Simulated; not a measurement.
# Ni5Sr, r2SCAN: a self-consistent calculation at fixed positions

Program: an electronic-structure code (development build), plane waves with its own PAW datasets. The cell is a known structure type with other elements put in, then strained and with its atoms displaced. It was generated, and needn't be a real material.

## Input

Lengths are in Å, energies in eV and positions fractional. Keys for the starting density, mixing and convergence are left out.

```yaml
crystal:
  lattice:
    - [2.480649, 4.280867, -0.070869]
    - [-2.560593, 4.327022, -0.229433]
    - [0.129059, -0.141117, 4.010942]
  atoms:
    - { symbol: Ni, position: [0.342365, 0.326072, 0.993343] }
    - { symbol: Ni, position: [0.655498, 0.663681, 0.016083] }
    - { symbol: Ni, position: [0.510675, 0.484795, 0.508854] }
    - { symbol: Ni, position: [0.482497, 0.012673, 0.51067] }
    - { symbol: Ni, position: [0.99746, 0.499421, 0.501589] }
    - { symbol: Sr, position: [0.999839, 0.011267, 0.012417] }
kpoints:
  mp_grid: { grid: [4, 4, 5], shift: [0.5, 0.0, 0.5] }
magnetization:
  spin_polarized: false
scf:
  occupations: { method: fermi_dirac }
  lower_state_search: "off"
hamiltonian:
  pseudopotentials: { kind: paw }
  xc: r2scan
basis:
  ecutwfc: 500
```

## Result

- Free energy: -32781.0106 eV per cell, -5463.5018 eV per atom (its zero depends on the PAW datasets)
- Energy extrapolated to zero smearing: -32780.8655 eV per cell
- Valence electrons: 100
- k-points at the start of the run: 40
- Spin: not polarised

Electrons near each atom are the smooth valence density's integral over a sphere (radii in Å: Ni 1.38, Sr 1.40). The spheres may overlap, only waves up to 11 Å⁻¹ are summed, and the values aren't ionic charges.

| Atom | Electrons |
|---|---|
| Ni 1 | 17.77 |
| Ni 2 | 17.71 |
| Ni 3 | 17.81 |
| Ni 4 | 17.79 |
| Ni 5 | 17.76 |
| Sr 6 | 8.20 |

Long-wave Fourier components of the smooth valence density, as its integral over the cell times exp(-iG·r), in electrons:

| h k l | d, Å | Re | Im |
|---|---|---|---|
| 0 1 0 | 4.372 | -24.3 | -3.77 |
| 1 0 0 | 4.314 | -26.2 | -0.53 |
| 1 1 0 | 4.296 | -23.2 | -1.35 |
| 0 0 1 | 3.998 | -9.04 | 0.63 |
| 0 1 -1 | 3.091 | 3.31 | 1.55 |
| 1 1 -1 | 3.033 | 7.70 | -0.10 |
| 1 0 1 | 2.961 | 4.64 | -1.20 |
| 1 0 -1 | 2.905 | 1.23 | 1.62 |
| 1 1 1 | 2.830 | 3.76 | -0.76 |
| 0 1 1 | 2.827 | 6.38 | 1.72 |
| 1 -1 0 | 2.517 | 15.9 | -4.86 |
| 1 2 0 | 2.505 | 15.9 | 0.65 |
| 2 1 0 | 2.473 | 15.4 | 2.61 |
| 1 2 -1 | 2.216 | 36.5 | 3.93 |

This state isn't known to be the ground state.
